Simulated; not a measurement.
# NiSbDy, PBE: a self-consistent calculation at fixed positions

Program: an electronic-structure code (development build), plane waves with its own PAW datasets. The cell matches entry 1524279 of the Crystallography Open Database, at 1.043 times its volume per atom.

## Input

Lengths are in Å, energies in eV and positions fractional. Keys for the starting density, mixing and convergence are left out.

```yaml
crystal:
  lattice:
    - [0.0, 3.19843086, 3.19843086]
    - [3.19843086, 0.0, 3.19843086]
    - [3.19843086, 3.19843086, 0.0]
  atoms:
    - { symbol: Ni, position: [0.25, 0.25, 0.25] }
    - { symbol: Sb, position: [0.0, 0.0, 0.0] }
    - { symbol: Dy, position: [0.5, 0.5, 0.5] }
kpoints:
  mp_grid: { grid: [5, 5, 5], shift: [0.0, 0.0, 0.0] }
magnetization:
  spin_polarized: true
scf:
  occupations: { method: fermi_dirac, width: 0.0409 }
hamiltonian:
  pseudopotentials: { kind: paw }
  xc: pbe
basis:
  ecutwfc: 420
```

## Result

- Free energy: -22931.9773 eV per cell, -7643.9924 eV per atom (its zero depends on the PAW datasets)
- Energy extrapolated to zero smearing: -22931.9483 eV per cell
- Valence electrons: 53
- k-points at the start of the run: 63 (the crystal's symmetry wasn't imposed)
- Spin: collinear
- Total spin moment of the cell: about 4.9 μB

Electrons near each atom are the smooth valence density's integral over a sphere (radii in Å: Ni 1.38, Sb 1.40, Dy 1.40). The spheres may overlap, only waves up to 11 Å⁻¹ are summed, and the values aren't ionic charges. The spin moments are the program's own, from other spheres that don't overlap.

| Atom | Electrons | Spin moment, μB |
|---|---|---|
| Ni 1 | 17.70 | 0.06 |
| Sb 2 | 13.23 | 0.00 |
| Dy 3 | 17.89 | 4.75 |

Long-wave Fourier components of the smooth valence density, as its integral over the cell times exp(-iG·r), in electrons:

| h k l | d, Å | Re | Im |
|---|---|---|---|
| 0 0 1 | 3.693 | -3.96 | -14.9 |
| 0 1 0 | 3.693 | -3.97 | -14.9 |
| 1 0 0 | 3.693 | -3.96 | -14.9 |
| 1 1 1 | 3.693 | -3.96 | 14.9 |
| 0 1 1 | 3.198 | 8.43 | 0.00 |
| 1 0 1 | 3.198 | 8.43 | 0.00 |
| 1 1 0 | 3.198 | 8.43 | 0.00 |
| 0 1 -1 | 2.262 | 28.1 | 0.00 |
| 1 0 -1 | 2.262 | 28.1 | 0.00 |
| 1 1 2 | 2.262 | 28.1 | 0.00 |
| 1 2 1 | 2.262 | 28.1 | 0.00 |
| 1 -1 0 | 2.262 | 28.1 | 0.00 |
| 2 1 1 | 2.262 | 28.1 | 0.00 |
| 0 1 2 | 1.929 | -2.63 | 10.1 |

This state isn't known to be the ground state. An open f shell has many self-consistent states, and a run often ends in a higher one.
